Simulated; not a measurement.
# CuC2N2S2, r2SCAN +U: a self-consistent calculation at fixed positions

Program: an electronic-structure code (development build), plane waves with its own PAW datasets. The cell is a known structure type with other elements put in, at an estimated volume. It was generated, and needn't be a real material.

## Input

Lengths are in Å, energies in eV and positions fractional. Keys for the starting density, mixing and convergence are left out.

```yaml
crystal:
  lattice:
    - [0.0, 3.70681305, 0.0]
    - [5.27202699, -1.85340653, 0.0]
    - [1.67704405, 0.0, -5.90216908]
  atoms:
    - { symbol: Cu, position: [0.0, 0.0, 0.0] }
    - { symbol: C, position: [0.76443, 0.52886, 0.78138] }
    - { symbol: C, position: [0.23557, 0.47114, 0.21862] }
    - { symbol: "N", position: [0.86195, 0.7239, 0.82706] }
    - { symbol: "N", position: [0.13805, 0.2761, 0.17294] }
    - { symbol: S, position: [0.61852, 0.23704, 0.73194] }
    - { symbol: S, position: [0.38148, 0.76296, 0.26806] }
kpoints:
  mp_grid: { grid: [5, 4, 3], shift: [0.5, 0.0, 0.5] }
magnetization:
  spin_polarized: true
scf:
  occupations: { method: fermi_dirac, width: 0.0124 }
hamiltonian:
  pseudopotentials: { kind: paw }
  xc: r2scan
  hubbard:
    projectors: all-electron-ortho-atomic
    sites: [{ species: Cu, l: d, u_eff: 4.45 }]
basis:
  ecutwfc: 500
```

## Result

- Free energy: -9713.0373 eV per cell, -1387.5768 eV per atom (its zero depends on the PAW datasets)
- Energy extrapolated to zero smearing: -9713.0373 eV per cell
- Valence electrons: 49
- k-points at the start of the run: 31
- Spin: collinear
- Total spin moment of the cell: about 1.0 μB

Electrons near each atom are the smooth valence density's integral over a sphere (radii in Å: Cu 1.40, C 1.06, N 1.02, S 1.32). The spheres may overlap, only waves up to 11 Å⁻¹ are summed, and the values aren't ionic charges. The spin moments are the program's own, from other spheres that don't overlap.

| Atom | Electrons | Spin moment, μB |
|---|---|---|
| Cu 1 | 18.48 | 0.64 |
| C 2 | 4.95 | 0.00 |
| C 3 | 4.95 | 0.00 |
| N 4 | 5.43 | 0.04 |
| N 5 | 5.43 | 0.04 |
| S 6 | 5.67 | 0.04 |
| S 7 | 5.67 | 0.04 |

Eigenvalues of the Hubbard occupation matrices (spin up; spin down):

- Cu 1 3d: 0.99 0.99 0.99 0.99 1.00; 0.41 0.99 0.99 0.99 1.00

Long-wave Fourier components of the smooth valence density, as the integral over the cell of the density times exp(-iG·r), in electrons:

| h k l | d, Å | Re | Im |
|---|---|---|---|
| 0 0 1 | 5.902 | 21.8 | 0.00 |
| 0 1 0 | 5.071 | 10.0 | 0.00 |
| 0 1 1 | 4.503 | 14.4 | 0.00 |
| 1 -1 0 | 3.482 | 16.0 | 0.00 |
| 1 0 0 | 3.482 | 16.0 | 0.00 |
| 0 1 -1 | 3.413 | 14.7 | 0.00 |
| 1 0 1 | 3.130 | 4.38 | 0.00 |
| 1 -1 -1 | 3.130 | 4.38 | 0.00 |
| 0 0 2 | 2.951 | 1.80 | 0.00 |
| 0 1 2 | 2.921 | 11.7 | 0.00 |
| 1 0 -1 | 2.883 | 28.3 | 0.00 |
| 1 -1 1 | 2.883 | 28.3 | 0.00 |
| 0 2 1 | 2.602 | 15.8 | 0.00 |
| 0 2 0 | 2.536 | 7.27 | 0.00 |

This state isn't known to be the ground state.
